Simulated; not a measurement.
# PdCa7F16, PBE +U: a self-consistent calculation at fixed positions

Program: an electronic-structure code (development build), plane waves with its own PAW datasets. The cell is a crystal's, with a point defect. It was generated, and needn't be a real material.

## Input

Lengths are in Å, energies in eV and positions fractional. Keys for the starting density, mixing and convergence are left out.

```yaml
crystal:
  lattice:
    - [0.0, 5.52780792, 5.52780792]
    - [5.52780792, 0.0, 5.52780792]
    - [5.52780792, 5.52780792, 0.0]
  atoms:
    - { symbol: Pd, position: [0.0, 0.0, 0.0], spin: 2.0 }
    - { symbol: Ca, position: [0.0, 0.0, 0.5] }
    - { symbol: Ca, position: [0.0, 0.5, 0.0] }
    - { symbol: Ca, position: [0.0, 0.5, 0.5] }
    - { symbol: Ca, position: [0.5, 0.0, 0.0] }
    - { symbol: Ca, position: [0.5, 0.0, 0.5] }
    - { symbol: Ca, position: [0.5, 0.5, 0.0] }
    - { symbol: Ca, position: [0.5, 0.5, 0.5] }
    - { symbol: F, position: [0.12342025, 0.12342025, 0.12342025] }
    - { symbol: F, position: [0.12342025, 0.12342025, 0.62973925] }
    - { symbol: F, position: [0.12342025, 0.62973925, 0.12342025] }
    - { symbol: F, position: [0.125, 0.625, 0.625] }
    - { symbol: F, position: [0.62973925, 0.12342025, 0.12342025] }
    - { symbol: F, position: [0.625, 0.125, 0.625] }
    - { symbol: F, position: [0.625, 0.625, 0.125] }
    - { symbol: F, position: [0.625, 0.625, 0.625] }
    - { symbol: F, position: [0.375, 0.375, 0.375] }
    - { symbol: F, position: [0.375, 0.375, 0.875] }
    - { symbol: F, position: [0.375, 0.875, 0.375] }
    - { symbol: F, position: [0.37026075, 0.87657975, 0.87657975] }
    - { symbol: F, position: [0.875, 0.375, 0.375] }
    - { symbol: F, position: [0.87657975, 0.37026075, 0.87657975] }
    - { symbol: F, position: [0.87657975, 0.87657975, 0.37026075] }
    - { symbol: F, position: [0.87657975, 0.87657975, 0.87657975] }
kpoints:
  mp_grid: { grid: [3, 3, 3], shift: [0.0, 0.0, 0.0] }
magnetization:
  spin_polarized: true
scf:
  occupations: { method: fermi_dirac }
hamiltonian:
  pseudopotentials: { kind: paw }
  xc: pbe
  hubbard:
    projectors: all-electron-ortho-atomic
    sites: [{ species: Pd, l: d, u_eff: 4.21 }]
basis:
  ecutwfc: 420
```

## Result

- Free energy: -32664.1261 eV per cell, -1361.0053 eV per atom (its zero depends on the PAW datasets)
- Energy extrapolated to zero smearing: -32664.1261 eV per cell
- Valence electrons: 200
- k-points at the start of the run: 14 (the crystal's symmetry wasn't imposed)
- Spin: collinear
- Total spin moment of the cell: about 1.9 μB

Electrons near each atom are the smooth valence density's integral over a sphere (radii in Å: Pd 1.40, Ca 1.40, F 0.96). The spheres may overlap, only waves up to 11 Å⁻¹ are summed, and the values aren't ionic charges. The spin moments are the program's own, from other spheres that don't overlap.

| Atom | Electrons | Spin moment, μB |
|---|---|---|
| Pd 1 | 16.53 | 1.54 |
| Ca 2 | 8.45 | 0.00 |
| Ca 3 | 8.46 | 0.00 |
| Ca 4 | 8.46 | 0.00 |
| Ca 5 | 8.45 | 0.00 |
| Ca 6 | 8.45 | 0.00 |
| Ca 7 | 8.46 | 0.00 |
| Ca 8 | 8.46 | 0.00 |
| F 9 | 6.71 | 0.05 |
| F 10 | 6.71 | 0.05 |
| F 11 | 6.72 | 0.00 |
| F 12 | 6.73 | 0.00 |
| F 13 | 6.71 | 0.05 |
| F 14 | 6.73 | 0.00 |
| F 15 | 6.73 | 0.00 |
| F 16 | 6.73 | 0.00 |
| F 17 | 6.73 | 0.00 |
| F 18 | 6.73 | 0.00 |
| F 19 | 6.73 | 0.00 |
| F 20 | 6.71 | 0.05 |
| F 21 | 6.73 | 0.00 |
| F 22 | 6.72 | 0.00 |
| F 23 | 6.71 | 0.05 |
| F 24 | 6.71 | 0.05 |

Eigenvalues of the Hubbard occupation matrices (spin up; spin down):

- Pd 1 4d: 0.99 0.99 0.99 0.99 0.99; 0.18 0.18 0.99 0.99 0.99

Long-wave Fourier components of the smooth valence density, as its integral over the cell times exp(-iG·r), in electrons:

| h k l | d, Å | Re | Im |
|---|---|---|---|
| 0 0 1 | 6.383 | 8.14 | 0.00 |
| 0 1 0 | 6.383 | 8.06 | 0.00 |
| 1 0 0 | 6.383 | 8.14 | 0.00 |
| 1 1 1 | 6.383 | 8.14 | 0.00 |
| 0 1 1 | 5.528 | 8.47 | 0.00 |
| 1 0 1 | 5.528 | 8.47 | 0.00 |
| 1 1 0 | 5.528 | 8.47 | 0.00 |
| 0 1 -1 | 3.909 | 6.63 | 0.00 |
| 1 0 -1 | 3.909 | 6.74 | 0.00 |
| 1 1 2 | 3.909 | 6.74 | 0.00 |
| 1 2 1 | 3.909 | 6.63 | 0.00 |
| 1 -1 0 | 3.909 | 6.63 | 0.00 |
| 2 1 1 | 3.909 | 6.74 | 0.00 |
| 0 1 2 | 3.333 | 6.47 | 0.00 |

This state isn't known to be the ground state.
